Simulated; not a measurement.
# NiGa, a composed functional: a self-consistent calculation at fixed positions

Program: an electronic-structure code (development build), plane waves with its own PAW datasets. The cell is a known structure type with other elements put in, then strained and with its atoms displaced. It was generated, and needn't be a real material.

## Input

Lengths are in Å, energies in eV and positions fractional. Keys for the starting density, mixing and convergence are left out.

```yaml
crystal:
  lattice:
    - [2.974222, -0.015144, 0.000319]
    - [-0.015144, 2.956361, -0.001307]
    - [0.000319, -0.001307, 2.950261]
  atoms:
    - { symbol: Ni, position: [0.490284, 0.480968, 0.46595] }
    - { symbol: Ga, position: [0.940749, 0.001269, 0.963438] }
kpoints:
  mp_grid: { grid: [6, 6, 6], shift: [0.0, 0.0, 0.0] }
magnetization:
  spin_polarized: false
scf:
  occupations: { method: fermi_dirac }
  lower_state_search: "off"
hamiltonian:
  pseudopotentials: { kind: paw }
  xc: { exchange: slater, correlation: lyp }
basis:
  ecutwfc: 420
```

## Result

- Free energy: -9416.7005 eV per cell, -4708.3503 eV per atom (its zero depends on the PAW datasets)
- Energy extrapolated to zero smearing: -9416.6795 eV per cell
- Valence electrons: 31
- k-points at the start of the run: 112
- Spin: not polarised

Electrons near each atom are the smooth valence density's integral over a sphere (radii in Å: Ni 1.38, Ga 1.40). The spheres may overlap, only waves up to 11 Å⁻¹ are summed, and the values aren't ionic charges.

| Atom | Electrons |
|---|---|
| Ni 1 | 17.86 |
| Ga 2 | 12.37 |

Long-wave Fourier components of the smooth valence density, as its integral over the cell times exp(-iG·r), in electrons:

| h k l | d, Å | Re | Im |
|---|---|---|---|
| 1 0 0 | 2.974 | -5.14 | 2.49 |
| 0 1 0 | 2.956 | -4.43 | -1.70 |
| 0 0 1 | 2.950 | -4.45 | -0.82 |
| 1 -1 0 | 2.107 | 17.5 | 2.03 |
| 1 0 1 | 2.095 | 16.3 | 6.99 |
| 1 0 -1 | 2.094 | 17.8 | -0.64 |
| 0 1 -1 | 2.089 | 17.7 | -2.70 |
| 0 1 1 | 2.087 | 17.2 | 5.11 |
| 1 1 0 | 2.086 | 17.3 | 4.48 |
| 1 -1 1 | 1.716 | -3.98 | 2.09 |
| 1 -1 -1 | 1.714 | -2.72 | 3.36 |
| 1 1 -1 | 1.704 | -3.02 | 1.11 |
| 1 1 1 | 1.703 | -3.31 | -0.08 |
| 2 0 0 | 1.487 | 11.6 | 4.54 |

This state isn't known to be the ground state.
